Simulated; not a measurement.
# Y2BaNiO5, PBE +U: a self-consistent calculation at fixed positions

Program: an electronic-structure code (development build), plane waves with its own PAW datasets. The cell is disordered. It was generated, and needn't be a real material.

## Input

Lengths are in Å, energies in eV and positions fractional. Keys for the starting density, mixing and convergence are left out.

```yaml
crystal:
  lattice:
    - [5.889077, 0.419238, -0.282085]
    - [-0.290393, 4.110594, 0.099876]
    - [0.790278, 0.567994, 5.452705]
  atoms:
    - { symbol: "Y", position: [0.612376, 0.505038, 0.125106], spin: 0.0 }
    - { symbol: "Y", position: [0.430905, 0.120044, 0.63383], spin: 0.0 }
    - { symbol: Ba, position: [0.147391, 0.946552, 0.179782], spin: 0.0 }
    - { symbol: Ni, position: [0.746237, 0.614851, 0.630725], spin: 2.0 }
    - { symbol: O, position: [0.720337, 0.976719, 0.307418], spin: 0.0 }
    - { symbol: O, position: [0.08005, 0.710198, 0.629348], spin: 0.0 }
    - { symbol: O, position: [0.985085, 0.027995, 0.766689], spin: 0.0 }
    - { symbol: O, position: [0.257918, 0.595522, 0.835556], spin: 0.0 }
    - { symbol: O, position: [0.943335, 0.258646, 0.509398], spin: 0.0 }
kpoints:
  mp_grid: { grid: [3, 5, 4], shift: [0.5, 0.5, 0.5] }
magnetization:
  spin_polarized: true
scf:
  occupations: { method: fermi_dirac }
  lower_state_search: "off"
hamiltonian:
  pseudopotentials: { kind: paw }
  xc: pbe
  hubbard:
    projectors: all-electron-ortho-atomic
    sites: [{ species: Ni, l: d, u_eff: 5.31 }]
basis:
  ecutwfc: 420
```

## Result

- Free energy: -22313.8142 eV per cell, -2479.3127 eV per atom (its zero depends on the PAW datasets)
- Energy extrapolated to zero smearing: -22313.7116 eV per cell
- Valence electrons: 80
- k-points at the start of the run: 30
- Spin: collinear
- Total spin moment of the cell: about 0.8 μB

Electrons near each atom are the smooth valence density's integral over a sphere (radii in Å: Y 1.40, Ba 1.40, Ni 1.38, O 0.95). The spheres may overlap, only waves up to 11 Å⁻¹ are summed, and the values aren't ionic charges. The spin moments are the program's own, from other spheres that don't overlap.

| Atom | Electrons | Spin moment, μB |
|---|---|---|
| Y 1 | 8.92 | -0.03 |
| Y 2 | 8.91 | 0.01 |
| Ba 3 | 7.55 | 0.00 |
| Ni 4 | 17.77 | 0.86 |
| O 5 | 5.60 | 0.01 |
| O 6 | 5.55 | -0.21 |
| O 7 | 5.49 | 0.10 |
| O 8 | 5.56 | -0.14 |
| O 9 | 5.52 | 0.13 |

Eigenvalues of the Hubbard occupation matrices (spin up; spin down):

- Ni 4 3d: 0.94 0.95 0.96 0.97 0.99; 0.12 0.92 0.94 0.95 0.97

Long-wave Fourier components of the smooth valence density, as its integral over the cell times exp(-iG·r), in electrons:

| h k l | d, Å | Re | Im |
|---|---|---|---|
| 1 0 0 | 5.879 | 3.65 | 12.5 |
| 0 0 1 | 5.472 | -15.7 | 15.3 |
| 1 0 1 | 4.229 | -4.37 | -6.82 |
| 0 1 0 | 4.094 | -4.04 | 9.83 |
| 1 0 -1 | 3.814 | -5.47 | -16.3 |
| 0 1 1 | 3.479 | -6.56 | -8.63 |
| 1 -1 0 | 3.380 | 10.3 | -12.7 |
| 1 1 0 | 3.340 | 1.52 | -7.49 |
| 0 1 -1 | 3.109 | 6.50 | 7.49 |
| 1 1 1 | 3.068 | 14.6 | -2.62 |
| 2 0 0 | 2.940 | -9.05 | -6.34 |
| 1 -1 -1 | 2.924 | -6.12 | 3.40 |
| 1 -1 1 | 2.829 | 8.72 | 6.71 |
| 0 0 2 | 2.736 | -8.48 | -21.3 |

This state isn't known to be the ground state.
